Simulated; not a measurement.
# Lu2V2Dy2, r2SCAN: a self-consistent calculation at fixed positions

Program: an electronic-structure code (development build), plane waves with its own PAW datasets. The cell is a known structure type with other elements put in, then strained and with its atoms displaced. It was generated, and needn't be a real material.

## Input

Lengths are in Å, energies in eV and positions fractional. Keys for the starting density, mixing and convergence are left out.

```yaml
crystal:
  lattice:
    - [4.208148, 0.043753, 0.033361]
    - [0.043753, 4.27719, -0.078456]
    - [0.062902, -0.147927, 8.069172]
  atoms:
    - { symbol: Lu, position: [0.737831, 0.248503, 0.999147] }
    - { symbol: Lu, position: [0.276301, 0.742081, 0.995979] }
    - { symbol: V, position: [0.258181, 0.236114, 0.261662] }
    - { symbol: V, position: [0.756692, 0.760116, 0.746371] }
    - { symbol: Dy, position: [0.25116, 0.238468, 0.655182] }
    - { symbol: Dy, position: [0.753691, 0.730083, 0.346128] }
kpoints:
  mp_grid: { grid: [4, 4, 3], shift: [0.5, 0.5, 0.0] }
magnetization:
  spin_polarized: false
scf:
  occupations: { method: gaussian, width: 0.0693 }
hamiltonian:
  pseudopotentials: { kind: paw }
  xc: r2scan
basis:
  ecutwfc: 500
```

## Result

- Free energy: -56543.9965 eV per cell, -9423.9994 eV per atom (its zero depends on the PAW datasets)
- Energy extrapolated to zero smearing: -56543.9622 eV per cell
- Valence electrons: 116
- k-points at the start of the run: 24
- Spin: not polarised

Electrons near each atom are the smooth valence density's integral over a sphere (radii in Å: Lu 1.40, V 1.40, Dy 1.40). The spheres may overlap, only waves up to 11 Å⁻¹ are summed, and the values aren't ionic charges.

| Atom | Electrons |
|---|---|
| Lu 1 | 23.15 |
| Lu 2 | 23.15 |
| V 3 | 11.99 |
| V 4 | 12.04 |
| Dy 5 | 17.85 |
| Dy 6 | 17.84 |

Long-wave Fourier components of the smooth valence density, as its integral over the cell times exp(-iG·r), in electrons:

| h k l | d, Å | Re | Im |
|---|---|---|---|
| 0 0 1 | 8.064 | 25.0 | 0.84 |
| 0 1 0 | 4.274 | -0.11 | -0.09 |
| 1 0 0 | 4.207 | -4.76 | 0.22 |
| 0 0 2 | 4.032 | 8.92 | 2.33 |
| 0 1 -1 | 3.836 | -4.75 | -1.74 |
| 1 0 1 | 3.755 | 0.40 | 1.05 |
| 0 1 1 | 3.720 | 3.93 | 2.51 |
| 1 0 -1 | 3.705 | -9.88 | 0.16 |
| 1 1 0 | 3.030 | -7.43 | -2.03 |
| 0 1 -2 | 2.989 | 20.8 | 2.34 |
| 1 -1 0 | 2.967 | 7.33 | -1.28 |
| 1 0 2 | 2.935 | -25.1 | 0.44 |
| 1 0 -2 | 2.888 | 16.8 | 0.18 |
| 0 1 2 | 2.881 | -23.6 | -2.12 |

This state isn't known to be the ground state.
